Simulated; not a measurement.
# Ag4Dy2, PBE: a self-consistent calculation at fixed positions

Program: an electronic-structure code (development build), plane waves with its own PAW datasets. The cell is a known structure type with other elements put in, then strained and with its atoms displaced. It was generated, and needn't be a real material.

## Input

Lengths are in Å, energies in eV and positions fractional. Keys for the starting density, mixing and convergence are left out.

```yaml
crystal:
  lattice:
    - [2.256186, 3.915658, -0.002947]
    - [-2.265748, 3.921178, -0.012414]
    - [0.016934, -0.015863, 8.077115]
  atoms:
    - { symbol: Ag, position: [0.343048, 0.33258, 0.244673] }
    - { symbol: Ag, position: [0.641048, 0.678689, 0.751206] }
    - { symbol: Ag, position: [0.325806, 0.325338, 0.747434] }
    - { symbol: Ag, position: [0.653542, 0.663671, 0.251593] }
    - { symbol: Dy, position: [0.994643, 0.002718, 0.001518] }
    - { symbol: Dy, position: [0.009621, 0.98314, 0.498952] }
kpoints:
  mp_grid: { grid: [5, 5, 3], shift: [0.5, 0.5, 0.5] }
magnetization:
  spin_polarized: false
scf:
  occupations: { method: fermi_dirac }
  lower_state_search: "off"
hamiltonian:
  pseudopotentials: { kind: paw }
  xc: pbe
basis:
  ecutwfc: 420
```

## Result

- Free energy: -51567.2922 eV per cell, -8594.5487 eV per atom (its zero depends on the PAW datasets)
- Energy extrapolated to zero smearing: -51566.4645 eV per cell
- Valence electrons: 116
- k-points at the start of the run: 38
- Spin: not polarised

Electrons near each atom are the smooth valence density's integral over a sphere (radii in Å: Ag 1.40, Dy 1.40). The spheres may overlap, only waves up to 11 Å⁻¹ are summed, and the values aren't ionic charges.

| Atom | Electrons |
|---|---|
| Ag 1 | 18.22 |
| Ag 2 | 18.21 |
| Ag 3 | 18.21 |
| Ag 4 | 18.22 |
| Dy 5 | 17.79 |
| Dy 6 | 17.79 |

Long-wave Fourier components of the smooth valence density, as its integral over the cell times exp(-iG·r), in electrons:

| h k l | d, Å | Re | Im |
|---|---|---|---|
| 0 0 1 | 8.077 | 0.27 | -0.29 |
| 0 0 2 | 4.038 | -29.9 | -1.05 |
| 0 1 0 | 3.921 | 1.45 | 1.31 |
| 1 1 0 | 3.918 | 2.02 | -0.73 |
| 1 0 0 | 3.913 | -3.13 | -2.27 |
| 0 1 -1 | 3.535 | 0.29 | -3.46 |
| 1 1 -1 | 3.531 | -1.08 | 2.14 |
| 1 0 1 | 3.523 | 1.31 | 1.30 |
| 1 1 1 | 3.520 | 0.97 | -2.42 |
| 0 1 1 | 3.519 | -0.34 | -0.46 |
| 1 0 -1 | 3.519 | -1.56 | 0.89 |
| 0 1 -2 | 2.821 | 48.5 | 0.76 |
| 1 1 -2 | 2.818 | 45.2 | 1.78 |
| 1 0 2 | 2.812 | 49.4 | 1.46 |

This state isn't known to be the ground state.
